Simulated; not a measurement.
# Cu2S2, PBE: a self-consistent calculation at fixed positions

Program: an electronic-structure code (development build), plane waves with its own PAW datasets. The cell is a known structure type with other elements put in, at an estimated volume. It was generated, and needn't be a real material.

## Input

Lengths are in Å, energies in eV and positions fractional. Keys for the starting density, mixing and convergence are left out.

```yaml
crystal:
  lattice:
    - [3.78253767, 0.0, 0.0]
    - [-1.89126833, 3.27577654, 0.0]
    - [0.0, 0.0, 6.13910351]
  atoms:
    - { symbol: Cu, position: [0.66667, 0.33333, 0.0], spin: 1, spin_axis: [1.0, 0.0, 0.0] }
    - { symbol: Cu, position: [0.33334, 0.66667, 0.5], spin: 1, spin_axis: [1.0, 0.0, 0.0] }
    - { symbol: S, position: [0.66667, 0.33333, 0.375] }
    - { symbol: S, position: [0.33334, 0.66667, 0.875] }
kpoints:
  mp_grid: { grid: [6, 6, 3], shift: [0.0, 0.0, 0.0] }
magnetization:
  noncollinear: true
  spin_orbit: false
  spin_spiral: { q: [-0.265, 0.277, 0.192] }
scf:
  occupations: { method: fermi_dirac }
hamiltonian:
  pseudopotentials: { kind: paw }
  xc: pbe
basis:
  ecutwfc: 420
```

## Result

- Free energy: -15055.1471 eV per cell, -3763.7868 eV per atom (its zero depends on the PAW datasets)
- Energy extrapolated to zero smearing: -15055.0856 eV per cell
- Valence electrons: 50
- k-points at the start of the run: 56
- Spin: spinor wavefunctions, with every site's spin moment under 0.01 μB

Electrons near each atom are the smooth valence density's integral over a sphere (radii in Å: Cu 1.40, S 1.32). The spheres may overlap, only waves up to 11 Å⁻¹ are summed, and the values aren't ionic charges.

| Atom | Electrons |
|---|---|
| Cu 1 | 18.68 |
| Cu 2 | 18.68 |
| S 3 | 5.34 |
| S 4 | 5.34 |

Long-wave Fourier components of the smooth valence density, as its integral over the cell times exp(-iG·r), in electrons:

| h k l | d, Å | Re | Im |
|---|---|---|---|
| 0 1 0 | 3.276 | -18.0 | 0.00 |
| 1 0 0 | 3.276 | -18.0 | 0.00 |
| 1 -1 0 | 3.276 | -18.0 | 0.00 |
| 0 0 2 | 3.070 | 29.3 | 5.36 |
| 0 1 1 | 2.890 | -2.96 | -21.7 |
| 0 1 -1 | 2.890 | 2.96 | -21.7 |
| 1 0 1 | 2.890 | 2.96 | 21.7 |
| 1 0 -1 | 2.890 | -2.96 | 21.7 |
| 1 -1 1 | 2.890 | -2.96 | -21.7 |
| 1 -1 -1 | 2.890 | 2.96 | -21.7 |
| 0 1 2 | 2.240 | -12.3 | -1.25 |
| 0 1 -2 | 2.240 | -12.3 | 1.25 |
| 1 0 2 | 2.240 | -12.3 | -1.25 |
| 1 0 -2 | 2.240 | -12.3 | 1.25 |

This state isn't known to be the ground state.
